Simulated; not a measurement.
# Os4Li4V4O2, PBE +U: a self-consistent calculation at fixed positions

Program: an electronic-structure code (development build), plane waves with its own PAW datasets. The cell is a known structure type with other elements put in, at an estimated volume. It was generated, and needn't be a real material.

## Input

Lengths are in Å, energies in eV and positions fractional. Keys for the starting density, mixing and convergence are left out.

```yaml
crystal:
  lattice:
    - [3.51822195, 3.51822195, 0.0]
    - [5.27733343, 1.75911147, -7.01421501]
    - [1.75911147, 5.27733343, -7.01421501]
  atoms:
    - { symbol: Os, position: [0.24298, 0.87851, 0.87851] }
    - { symbol: Os, position: [0.74298, 0.37851, 0.37851] }
    - { symbol: Os, position: [0.25702, 0.62149, 0.62149] }
    - { symbol: Os, position: [0.75702, 0.12149, 0.12149] }
    - { symbol: Li, position: [0.1376, 0.1812, 0.1812] }
    - { symbol: Li, position: [0.6376, 0.6812, 0.6812] }
    - { symbol: Li, position: [0.3624, 0.3188, 0.3188] }
    - { symbol: Li, position: [0.8624, 0.8188, 0.8188] }
    - { symbol: V, position: [0.25, 0.75, 0.25] }
    - { symbol: V, position: [0.75, 0.25, 0.75] }
    - { symbol: V, position: [0.25, 0.25, 0.75] }
    - { symbol: V, position: [0.75, 0.75, 0.25] }
    - { symbol: O, position: [0.0, 0.5, 0.5] }
    - { symbol: O, position: [0.5, 0.0, 0.0] }
kpoints:
  mp_grid: { grid: [5, 4, 4], shift: [0.0, 0.0, 0.0] }
magnetization:
  spin_polarized: true
scf:
  occupations: { method: fermi_dirac }
hamiltonian:
  pseudopotentials: { kind: paw }
  xc: pbe
  hubbard:
    projectors: all-electron-ortho-atomic
    sites:
      - { species: Os, l: d, u_eff: 2.67 }
      - { species: V, l: d, u_eff: 6.74 }
total_charge: -1
basis:
  ecutwfc: 420
```

## Result

- Free energy: -59080.6000 eV per cell, -4220.0429 eV per atom (its zero depends on the PAW datasets)
- Energy extrapolated to zero smearing: -59080.5372 eV per cell
- Valence electrons: 141
- k-points at the start of the run: 42 (the crystal's symmetry wasn't imposed)
- Spin: collinear
- Total spin moment of the cell: about 0.0 μB

Electrons near each atom are the smooth valence density's integral over a sphere (radii in Å: Os 1.40, Li 1.40, V 1.40, O 0.95). The spheres may overlap, only waves up to 11 Å⁻¹ are summed, and the values aren't ionic charges. The spin moments are the program's own, from other spheres that don't overlap.

| Atom | Electrons | Spin moment, μB |
|---|---|---|
| Os 1 | 15.25 | -0.17 |
| Os 2 | 15.25 | -0.17 |
| Os 3 | 15.25 | -0.17 |
| Os 4 | 15.25 | -0.17 |
| Li 5 | 3.11 | 0.00 |
| Li 6 | 3.11 | 0.00 |
| Li 7 | 3.11 | 0.00 |
| Li 8 | 3.11 | 0.00 |
| V 9 | 14.28 | -0.82 |
| V 10 | 14.28 | -0.82 |
| V 11 | 14.29 | 1.07 |
| V 12 | 14.29 | 1.07 |
| O 13 | 6.25 | -0.01 |
| O 14 | 6.25 | -0.01 |

Long-wave Fourier components of the smooth valence density, as its integral over the cell times exp(-iG·r), in electrons:

| h k l | d, Å | Re | Im |
|---|---|---|---|
| 0 1 1 | 7.014 | 54.1 | 0.00 |
| 0 2 2 | 3.507 | 2.83 | 0.00 |
| 1 2 1 | 3.413 | 17.3 | 0.00 |
| 1 1 2 | 3.413 | 17.3 | 0.00 |
| 1 1 0 | 3.413 | 17.3 | 0.00 |
| 1 0 1 | 3.413 | 17.3 | 0.00 |
| 1 2 3 | 2.811 | -23.7 | 0.00 |
| 1 3 2 | 2.811 | -23.8 | 0.00 |
| 1 0 -1 | 2.811 | -23.8 | 0.00 |
| 1 -1 0 | 2.811 | -23.7 | 0.00 |
| 0 1 -1 | 2.488 | 15.1 | 0.00 |
| 2 2 2 | 2.488 | 15.1 | 0.00 |
| 2 3 3 | 2.345 | -22.4 | 0.00 |
| 0 0 2 | 2.345 | -22.4 | 0.00 |

This state isn't known to be the ground state.
